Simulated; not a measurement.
# Sc2N2, BLYP: a self-consistent calculation at fixed positions

Program: an electronic-structure code (development build), plane waves with its own PAW datasets. The cell is strained, with displaced atoms. It was generated, and needn't be a real material.

## Input

Lengths are in Å, energies in eV and positions fractional. Keys for the starting density, mixing and convergence are left out.

```yaml
crystal:
  lattice:
    - [-2.234372, 4.47324, 2.236462]
    - [2.239246, 0.000922, 2.239491]
    - [2.235324, 2.234674, 0.004844]
  atoms:
    - { symbol: Sc, position: [0.013907, 0.988066, 0.969264] }
    - { symbol: Sc, position: [0.504819, 0.47329, 0.048447] }
    - { symbol: "N", position: [0.257181, 0.767067, 0.507248] }
    - { symbol: "N", position: [0.745833, 0.237865, 0.511828] }
kpoints:
  mp_grid: { grid: [4, 7, 7], shift: [0.0, 0.0, 0.0] }
magnetization:
  spin_polarized: false
scf:
  occupations: { method: fermi_dirac }
  lower_state_search: "off"
hamiltonian:
  pseudopotentials: { kind: paw }
  xc: blyp
basis:
  ecutwfc: 420
```

## Result

- Free energy: -5062.0574 eV per cell, -1265.5143 eV per atom (its zero depends on the PAW datasets)
- Energy extrapolated to zero smearing: -5062.0562 eV per cell
- Valence electrons: 32
- k-points at the start of the run: 99
- Spin: not polarised

Electrons near each atom are the smooth valence density's integral over a sphere (radii in Å: Sc 1.40, N 1.02). The spheres may overlap, only waves up to 11 Å⁻¹ are summed, and the values aren't ionic charges.

| Atom | Electrons |
|---|---|
| Sc 1 | 10.02 |
| Sc 2 | 10.10 |
| N 3 | 5.00 |
| N 4 | 4.96 |

Long-wave Fourier components of the smooth valence density, as the integral over the cell of the density times exp(-iG·r), in electrons:

| h k l | d, Å | Re | Im |
|---|---|---|---|
| 1 0 0 | 5.162 | -0.36 | -0.48 |
| 0 1 1 | 2.699 | -0.68 | 2.36 |
| 0 1 0 | 2.698 | 0.67 | -0.54 |
| 1 0 1 | 2.694 | 0.43 | 2.52 |
| 1 1 1 | 2.585 | 4.85 | 0.60 |
| 1 -1 0 | 2.584 | 4.78 | -2.05 |
| 2 0 0 | 2.581 | 4.87 | -1.19 |
| 0 0 1 | 2.578 | 4.60 | -0.23 |
| 1 1 0 | 2.236 | 14.5 | 0.45 |
| 1 -1 -1 | 2.236 | 14.3 | -0.77 |
| 2 0 1 | 2.235 | 14.3 | -1.99 |
| 2 1 1 | 2.054 | 0.73 | 1.19 |
| 2 -1 0 | 2.053 | -0.12 | -0.07 |
| 1 0 -1 | 2.049 | 0.20 | -2.31 |

This state isn't known to be the ground state.
